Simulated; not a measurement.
# AgEr, PBE: a self-consistent calculation at fixed positions

Program: an electronic-structure code (development build), plane waves with its own PAW datasets. The cell matches entry 1509303 of the Crystallography Open Database, at 1.005 times its volume per atom.

## Input

Lengths are in Å, energies in eV and positions fractional. Keys for the starting density, mixing and convergence are left out.

```yaml
crystal:
  lattice:
    - [3.579549, 0.0, 0.0]
    - [0.0, 3.579549, 0.0]
    - [0.0, 0.0, 3.579549]
  atoms:
    - { symbol: Ag, position: [0.0, 0.0, 0.0] }
    - { symbol: Er, position: [0.5, 0.5, 0.5] }
kpoints:
  mp_grid: { grid: [5, 5, 5], shift: [0.0, 0.0, 0.0] }
magnetization:
  spin_polarized: false
scf:
  occupations: { method: fermi_dirac }
  lower_state_search: "off"
hamiltonian:
  pseudopotentials: { kind: paw }
  xc: pbe
basis:
  ecutwfc: 420
```

## Result

- Free energy: -19677.3480 eV per cell, -9838.6740 eV per atom (its zero depends on the PAW datasets)
- Energy extrapolated to zero smearing: -19677.0650 eV per cell
- Valence electrons: 41
- k-points at the start of the run: 10
- Spin: not polarised

Electrons near each atom are the smooth valence density's integral over a sphere (radii in Å: Ag 1.40, Er 1.40). The spheres may overlap, only waves up to 11 Å⁻¹ are summed, and the values aren't ionic charges.

| Atom | Electrons |
|---|---|
| Ag 1 | 18.15 |
| Er 2 | 20.01 |

Long-wave Fourier components of the smooth valence density, as its integral over the cell times exp(-iG·r), in electrons:

| h k l | d, Å | Re | Im |
|---|---|---|---|
| 0 0 1 | 3.579 | -1.94 | 0.00 |
| 0 1 0 | 3.579 | -1.94 | 0.00 |
| 1 0 0 | 3.579 | -1.94 | 0.00 |
| 0 1 1 | 2.531 | 23.8 | 0.00 |
| 0 1 -1 | 2.531 | 23.8 | 0.00 |
| 1 0 1 | 2.531 | 23.8 | 0.00 |
| 1 0 -1 | 2.531 | 23.8 | 0.00 |
| 1 1 0 | 2.531 | 23.8 | 0.00 |
| 1 -1 0 | 2.531 | 23.8 | 0.00 |
| 1 1 1 | 2.067 | -2.09 | 0.00 |
| 1 1 -1 | 2.067 | -2.09 | 0.00 |
| 1 -1 1 | 2.067 | -2.09 | 0.00 |
| 1 -1 -1 | 2.067 | -2.09 | 0.00 |
| 0 0 2 | 1.790 | 16.0 | 0.00 |

This state isn't known to be the ground state.
